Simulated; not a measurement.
# MgAg5Se4Rb2, a composed functional: a self-consistent calculation at fixed positions

Program: an electronic-structure code (development build), plane waves with its own PAW datasets. The cell is a crystal's, with a point defect. It was generated, and needn't be a real material.

## Input

Lengths are in Å, energies in eV and positions fractional. Keys for the starting density, mixing and convergence are left out.

```yaml
crystal:
  lattice:
    - [-0.00222, 4.500482, -0.001085]
    - [8.455693, -2.254436, 0.010515]
    - [3.63526, 0.000183, -8.233866]
  atoms:
    - { symbol: Mg, position: [0.037069, 0.115617, 0.599818] }
    - { symbol: Ag, position: [0.956814, 0.8971, 0.3926] }
    - { symbol: Se, position: [0.506923, 0.045321, 0.782162] }
    - { symbol: Se, position: [0.47779, 0.972562, 0.219432] }
    - { symbol: Ag, position: [0.55309, 0.169015, 0.365049] }
    - { symbol: Ag, position: [0.40976, 0.824287, 0.651194] }
    - { symbol: Ag, position: [0.715581, 0.385037, 0.566035] }
    - { symbol: Ag, position: [0.309687, 0.631678, 0.457213] }
    - { symbol: Se, position: [0.211815, 0.391837, 0.312694] }
    - { symbol: Se, position: [0.765687, 0.58708, 0.699909] }
    - { symbol: Rb, position: [0.119488, 0.258514, 0.937815] }
    - { symbol: Rb, position: [0.896039, 0.735624, 0.041981] }
kpoints:
  mp_grid: { grid: [4, 3, 3], shift: [0.0, 0.5, 0.5] }
magnetization:
  spin_polarized: false
scf:
  occupations: { method: gaussian, width: 0.1962 }
  lower_state_search: "off"
hamiltonian:
  pseudopotentials: { kind: paw }
  xc: { exchange: { b88: 0.62, rpw86: 0.38 }, correlation: vwn5 }
basis:
  ecutwfc: 420
```

## Result

- Free energy: -69086.4730 eV per cell, -5757.2061 eV per atom (its zero depends on the PAW datasets)
- Energy extrapolated to zero smearing: -69086.4445 eV per cell
- Valence electrons: 187
- k-points at the start of the run: 19
- Spin: not polarised

Electrons near each atom are the smooth valence density's integral over a sphere (radii in Å: Mg 1.40, Ag 1.40, Se 1.40, Rb 1.40). The spheres may overlap, only waves up to 11 Å⁻¹ are summed, and the values aren't ionic charges.

| Atom | Electrons |
|---|---|
| Mg 1 | 8.87 |
| Ag 2 | 18.06 |
| Se 3 | 15.13 |
| Se 4 | 15.11 |
| Ag 5 | 18.10 |
| Ag 6 | 18.04 |
| Ag 7 | 18.11 |
| Ag 8 | 18.01 |
| Se 9 | 15.00 |
| Se 10 | 15.05 |
| Rb 11 | 7.46 |
| Rb 12 | 7.46 |

Long-wave Fourier components of the smooth valence density, as its integral over the cell times exp(-iG·r), in electrons:

| h k l | d, Å | Re | Im |
|---|---|---|---|
| 0 0 1 | 8.238 | -67.1 | -0.83 |
| 0 1 0 | 7.738 | 16.0 | 2.94 |
| 0 1 1 | 7.294 | -0.73 | -11.8 |
| 0 1 -1 | 4.763 | 19.1 | 5.13 |
| 0 1 2 | 4.456 | -5.01 | 12.9 |
| 1 -1 0 | 4.323 | -25.3 | -6.94 |
| 1 0 0 | 4.320 | -26.6 | -1.66 |
| 0 2 1 | 4.216 | 14.3 | -6.21 |
| 0 0 2 | 4.119 | -12.3 | 7.44 |
| 1 -1 -1 | 4.018 | -3.05 | 7.08 |
| 1 0 1 | 4.017 | -10.5 | -5.17 |
| 0 2 0 | 3.869 | 9.34 | 3.83 |
| 1 -1 1 | 3.663 | 19.5 | -6.13 |
| 1 0 -1 | 3.660 | 26.8 | 5.35 |

This state isn't known to be the ground state.
